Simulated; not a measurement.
# Ta3Se2, r2SCAN: a self-consistent calculation at fixed positions

Program: an electronic-structure code (development build), plane waves with its own PAW datasets. The cell is a crystal's, with a point defect. It was generated, and needn't be a real material.

## Input

Lengths are in Å, energies in eV and positions fractional. Keys for the starting density, mixing and convergence are left out.

```yaml
crystal:
  lattice:
    - [3.346028, 0.013895, -0.024484]
    - [0.013895, 3.342622, -0.00556]
    - [-0.071326, -0.016197, 10.212598]
  atoms:
    - { symbol: Ta, position: [0.197696, 0.226176, 0.754788] }
    - { symbol: Ta, position: [0.752096, 0.808249, 0.24101] }
    - { symbol: Se, position: [0.277779, 0.218579, 0.363042] }
    - { symbol: Se, position: [0.787828, 0.74375, 0.629852] }
    - { symbol: Ta, position: [0.284195, 0.264127, 0.093399] }
kpoints:
  mp_grid: { grid: [5, 5, 2], shift: [0.0, 0.0, 0.0] }
magnetization:
  spin_polarized: false
scf:
  occupations: { method: fermi_dirac }
  lower_state_search: "off"
hamiltonian:
  pseudopotentials: { kind: paw }
  xc: r2scan
basis:
  ecutwfc: 500
```

## Result

- Free energy: -40787.6743 eV per cell, -8157.5349 eV per atom (its zero depends on the PAW datasets)
- Energy extrapolated to zero smearing: -40787.5908 eV per cell
- Valence electrons: 71
- k-points at the start of the run: 26
- Spin: not polarised

Electrons near each atom are the smooth valence density's integral over a sphere (radii in Å: Ta 1.40, Se 1.40). The spheres may overlap, only waves up to 11 Å⁻¹ are summed, and the values aren't ionic charges.

| Atom | Electrons |
|---|---|
| Ta 1 | 10.99 |
| Ta 2 | 11.47 |
| Se 3 | 15.34 |
| Se 4 | 15.27 |
| Ta 5 | 11.13 |

Long-wave Fourier components of the smooth valence density, as its integral over the cell times exp(-iG·r), in electrons:

| h k l | d, Å | Re | Im |
|---|---|---|---|
| 0 0 1 | 10.212 | -9.36 | -7.19 |
| 0 0 2 | 5.106 | -18.9 | -9.99 |
| 0 0 3 | 3.404 | 15.3 | -6.03 |
| 1 0 0 | 3.346 | 1.65 | -6.70 |
| 0 1 0 | 3.342 | 5.03 | -7.32 |
| 1 0 -1 | 3.193 | 4.94 | -12.2 |
| 0 1 -1 | 3.180 | 5.64 | -2.78 |
| 0 1 1 | 3.174 | -8.51 | -9.23 |
| 1 0 1 | 3.166 | -8.39 | 0.90 |
| 1 0 -2 | 2.817 | -18.3 | 1.33 |
| 0 1 -2 | 2.801 | -19.6 | -3.66 |
| 0 1 2 | 2.792 | 12.3 | 1.65 |
| 1 0 2 | 2.780 | 13.5 | -4.58 |
| 0 0 4 | 2.553 | -12.5 | -4.47 |

This state isn't known to be the ground state.
